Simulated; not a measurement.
# Ba2MnTeO6, a composed functional: a self-consistent calculation at fixed positions

Program: an electronic-structure code (development build), plane waves with its own PAW datasets. The cell is strained, with displaced atoms. It was generated, and needn't be a real material.

## Input

Lengths are in Å, energies in eV and positions fractional. Keys for the starting density, mixing and convergence are left out.

```yaml
crystal:
  lattice:
    - [-0.028126, 4.07011, 4.058756]
    - [4.120851, -0.060028, 4.090658]
    - [4.085998, 4.06716, -0.025175]
  atoms:
    - { symbol: Ba, position: [0.27804, 0.216112, 0.21495] }
    - { symbol: Ba, position: [0.748729, 0.766442, 0.755283] }
    - { symbol: Mn, position: [0.040378, 0.985451, 0.976461] }
    - { symbol: Te, position: [0.500384, 0.510603, 0.497179] }
    - { symbol: O, position: [0.726622, 0.27442, 0.275846] }
    - { symbol: O, position: [0.279275, 0.750349, 0.268118] }
    - { symbol: O, position: [0.256655, 0.723754, 0.73814] }
    - { symbol: O, position: [0.727007, 0.243037, 0.757006] }
    - { symbol: O, position: [0.260668, 0.245458, 0.751677] }
    - { symbol: O, position: [0.760879, 0.722657, 0.239398] }
kpoints:
  mp_grid: { grid: [4, 4, 4], shift: [0.0, 0.0, 0.0] }
magnetization:
  spin_polarized: false
scf:
  occupations: { method: fermi_dirac }
  lower_state_search: "off"
hamiltonian:
  pseudopotentials: { kind: paw }
  xc: { exchange: { pbe: 0.2, rpbe: 0.8 }, correlation: pbe }
basis:
  ecutwfc: 420
```

## Result

- Free energy: -26218.0139 eV per cell, -2621.8014 eV per atom (its zero depends on the PAW datasets)
- Energy extrapolated to zero smearing: -26217.8340 eV per cell
- Valence electrons: 87
- k-points at the start of the run: 36
- Spin: not polarised

Electrons near each atom are the smooth valence density's integral over a sphere (radii in Å: Ba 1.40, Mn 1.40, Te 1.40, O 0.95). The spheres may overlap, only waves up to 11 Å⁻¹ are summed, and the values aren't ionic charges.

| Atom | Electrons |
|---|---|
| Ba 1 | 7.45 |
| Ba 2 | 7.42 |
| Mn 3 | 14.39 |
| Te 4 | 15.42 |
| O 5 | 5.74 |
| O 6 | 5.81 |
| O 7 | 5.78 |
| O 8 | 5.70 |
| O 9 | 5.71 |
| O 10 | 5.73 |

Long-wave Fourier components of the smooth valence density, as the integral over the cell of the density times exp(-iG·r), in electrons:

| h k l | d, Å | Re | Im |
|---|---|---|---|
| 0 1 0 | 4.784 | 0.06 | 1.90 |
| 1 0 0 | 4.735 | -3.96 | -2.99 |
| 0 0 1 | 4.731 | 0.58 | 1.84 |
| 1 1 1 | 4.692 | -7.51 | 0.38 |
| 0 1 1 | 4.117 | 23.4 | 1.87 |
| 1 0 1 | 4.098 | 23.1 | -0.51 |
| 1 1 0 | 4.087 | 22.6 | -2.13 |
| 1 -1 0 | 2.927 | 16.1 | -5.33 |
| 0 1 -1 | 2.914 | 16.7 | -2.68 |
| 1 2 1 | 2.903 | 16.6 | -1.61 |
| 1 0 -1 | 2.898 | 15.7 | -4.76 |
| 1 1 2 | 2.882 | 16.7 | 4.38 |
| 2 1 1 | 2.874 | 16.7 | -1.84 |
| 0 2 1 | 2.495 | 1.69 | 3.08 |

This state isn't known to be the ground state. Spin polarisation was switched off, and a magnetic state may lie much lower.
